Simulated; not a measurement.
# Sr7GdH8I8, a composed functional: a self-consistent calculation at fixed positions

Program: an electronic-structure code (development build), plane waves with its own PAW datasets. The cell is a crystal's, with a point defect. It was generated, and needn't be a real material.

## Input

Lengths are in Å, energies in eV and positions fractional. Keys for the starting density, mixing and convergence are left out.

```yaml
crystal:
  lattice:
    - [8.694223, 4.298168, -0.101288]
    - [-0.106816, 8.809967, -0.066502]
    - [4.308051, -0.117689, 8.513485]
  atoms:
    - { symbol: Sr, position: [0.396598, 0.045653, 0.203021] }
    - { symbol: Sr, position: [0.41078, 0.555037, 0.200146] }
    - { symbol: Sr, position: [0.904993, 0.293627, 0.204919] }
    - { symbol: Sr, position: [0.900798, 0.792376, 0.203581] }
    - { symbol: Sr, position: [0.34985, 0.339748, 0.787681] }
    - { symbol: Sr, position: [0.350299, 0.817118, 0.797956] }
    - { symbol: Gd, position: [0.844839, 0.081671, 0.804587] }
    - { symbol: Sr, position: [0.849446, 0.57204, 0.801072] }
    - { symbol: H, position: [0.997725, 0.001521, 0.008822] }
    - { symbol: H, position: [0.003222, 0.502358, 0.000224] }
    - { symbol: H, position: [0.501527, 0.256177, 0.979943] }
    - { symbol: H, position: [0.503745, 0.742471, 0.989078] }
    - { symbol: H, position: [0.26342, 0.133878, 0.991961] }
    - { symbol: H, position: [0.241137, 0.630549, 0.997885] }
    - { symbol: H, position: [0.751004, 0.384689, 0.999888] }
    - { symbol: H, position: [0.739053, 0.874815, 0.996488] }
    - { symbol: I, position: [0.141079, 0.178588, 0.698275] }
    - { symbol: I, position: [0.147202, 0.660992, 0.698021] }
    - { symbol: I, position: [0.644541, 0.417972, 0.703092] }
    - { symbol: I, position: [0.654577, 0.915308, 0.696121] }
    - { symbol: I, position: [0.097385, 0.441993, 0.302354] }
    - { symbol: I, position: [0.105708, 0.958596, 0.294802] }
    - { symbol: I, position: [0.591679, 0.204537, 0.295298] }
    - { symbol: I, position: [0.608204, 0.694572, 0.294018] }
kpoints:
  mp_grid: { grid: [3, 3, 2], shift: [0.5, 0.0, 0.0] }
magnetization:
  spin_polarized: false
scf:
  occupations: { method: cold, width: 0.0621 }
  lower_state_search: "off"
hamiltonian:
  pseudopotentials: { kind: paw }
  xc: { exchange: rpw86, correlation: lda }
basis:
  ecutwfc: 420
```

## Result

- Free energy: -96006.7563 eV per cell, -4000.2815 eV per atom (its zero depends on the PAW datasets)
- Energy extrapolated to zero smearing: -96006.7563 eV per cell
- Valence electrons: 232
- k-points at the start of the run: 10
- Spin: not polarised

Electrons near each atom are the smooth valence density's integral over a sphere (radii in Å: Sr 1.40, Gd 1.40, H 0.66, I 1.40). The spheres may overlap, only waves up to 11 Å⁻¹ are summed, and the values aren't ionic charges.

| Atom | Electrons |
|---|---|
| Sr 1 | 8.01 |
| Sr 2 | 7.99 |
| Sr 3 | 8.00 |
| Sr 4 | 7.98 |
| Sr 5 | 8.02 |
| Sr 6 | 7.98 |
| Gd 7 | 15.81 |
| Sr 8 | 8.00 |
| H 9 | 0.65 |
| H 10 | 0.66 |
| H 11 | 0.65 |
| H 12 | 0.66 |
| H 13 | 0.65 |
| H 14 | 0.66 |
| H 15 | 0.66 |
| H 16 | 0.65 |
| I 17 | 15.23 |
| I 18 | 15.25 |
| I 19 | 15.25 |
| I 20 | 15.21 |
| I 21 | 15.23 |
| I 22 | 15.25 |
| I 23 | 15.23 |
| I 24 | 15.25 |

Long-wave Fourier components of the smooth valence density, as the integral over the cell of the density times exp(-iG·r), in electrons:

| h k l | d, Å | Re | Im |
|---|---|---|---|
| 0 0 1 | 8.546 | -6.46 | 6.96 |
| 1 0 0 | 7.835 | 4.63 | 6.99 |
| 1 0 1 | 7.736 | -5.93 | 7.81 |
| 0 1 0 | 7.727 | 3.23 | -5.62 |
| 1 1 0 | 7.629 | 5.78 | 1.44 |
| 0 1 -1 | 6.538 | -0.32 | -3.16 |
| 1 1 1 | 6.370 | -3.01 | 8.04 |
| 1 1 -1 | 5.192 | 11.7 | -7.11 |
| 0 1 1 | 5.165 | 5.46 | 3.33 |
| 1 -1 1 | 4.864 | -11.5 | 0.38 |
| 1 0 -1 | 4.808 | 6.68 | -1.06 |
| 2 1 1 | 4.747 | -7.65 | 5.27 |
| 1 0 2 | 4.740 | -6.56 | -1.85 |
| 1 -1 0 | 4.522 | 2.99 | 8.66 |

This state isn't known to be the ground state. Spin polarisation was switched off, and a magnetic state may lie much lower.
